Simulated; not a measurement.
# Pr2GeMgO6, r2SCAN: a self-consistent calculation at fixed positions

Program: an electronic-structure code (development build), plane waves with its own PAW datasets. The cell is a known structure type with other elements put in, at an estimated volume. It was generated, and needn't be a real material.

## Input

Lengths are in Å, energies in eV and positions fractional. Keys for the starting density, mixing and convergence are left out.

```yaml
crystal:
  lattice:
    - [2.75542717, 1.59084462, 4.44184347]
    - [-2.75542717, 1.59084462, 4.44184347]
    - [0.0, -3.18169024, 4.44184347]
  atoms:
    - { symbol: Pr, position: [0.752, 0.752, 0.752], spin: 2.0 }
    - { symbol: Ge, position: [0.503, 0.503, 0.503], spin: 0.0 }
    - { symbol: Mg, position: [0.0, 0.0, 0.0], spin: 0.0 }
    - { symbol: O, position: [0.69, 0.255, 0.789], spin: 0.0 }
    - { symbol: O, position: [0.789, 0.69, 0.255], spin: 0.0 }
    - { symbol: O, position: [0.255, 0.789, 0.69], spin: 0.0 }
    - { symbol: O, position: [0.208, 0.324, 0.735], spin: 0.0 }
    - { symbol: O, position: [0.735, 0.208, 0.324], spin: 0.0 }
    - { symbol: O, position: [0.324, 0.735, 0.208], spin: 0.0 }
    - { symbol: Pr, position: [0.248, 0.248, 0.248], spin: 2.0 }
kpoints:
  mp_grid: { grid: [4, 4, 4], shift: [0.5, 0.5, 0.5] }
magnetization:
  spin_polarized: true
scf:
  occupations: { method: gaussian, width: 0.0102 }
hamiltonian:
  pseudopotentials: { kind: paw }
  xc: r2scan
basis:
  ecutwfc: 500
```

## Result

- Free energy: -23553.0550 eV per cell, -2355.3055 eV per atom (its zero depends on the PAW datasets)
- Energy extrapolated to zero smearing: -23553.0550 eV per cell
- Valence electrons: 86
- k-points at the start of the run: 32 (the crystal's symmetry wasn't imposed)
- Spin: collinear
- Total spin moment of the cell: about 4.0 μB

Electrons near each atom are the smooth valence density's integral over a sphere (radii in Å: Pr 1.40, Ge 1.40, Mg 1.40, O 0.95). The spheres may overlap, only waves up to 11 Å⁻¹ are summed, and the values aren't ionic charges. The spin moments are the program's own, from other spheres that don't overlap.

| Atom | Electrons | Spin moment, μB |
|---|---|---|
| Pr 1 | 10.29 | 1.93 |
| Ge 2 | 14.99 | 0.00 |
| Mg 3 | 9.83 | 0.00 |
| O 4 | 5.80 | -0.01 |
| O 5 | 5.80 | -0.02 |
| O 6 | 5.80 | -0.01 |
| O 7 | 5.79 | -0.02 |
| O 8 | 5.79 | -0.02 |
| O 9 | 5.79 | -0.02 |
| Pr 10 | 10.26 | 1.94 |

Long-wave Fourier components of the smooth valence density, as its integral over the cell times exp(-iG·r), in electrons:

| h k l | d, Å | Re | Im |
|---|---|---|---|
| 0 1 0 | 4.493 | -5.22 | 0.42 |
| 1 0 0 | 4.493 | -5.22 | 0.42 |
| 0 0 1 | 4.493 | -5.22 | 0.42 |
| 1 1 1 | 4.442 | -7.02 | 0.62 |
| 0 1 1 | 3.880 | 12.9 | 0.23 |
| 1 0 1 | 3.880 | 12.9 | 0.23 |
| 1 1 0 | 3.880 | 12.9 | 0.23 |
| 1 -1 0 | 2.755 | 16.4 | 0.75 |
| 0 1 -1 | 2.755 | 16.4 | 0.75 |
| 1 0 -1 | 2.755 | 16.4 | -0.75 |
| 1 2 1 | 2.732 | 18.2 | -0.14 |
| 2 1 1 | 2.732 | 18.2 | -0.14 |
| 1 1 2 | 2.732 | 18.2 | -0.14 |
| 1 -1 -1 | 2.349 | -0.82 | 0.47 |

This state isn't known to be the ground state. An open f shell has many self-consistent states, and a run often ends in a higher one.
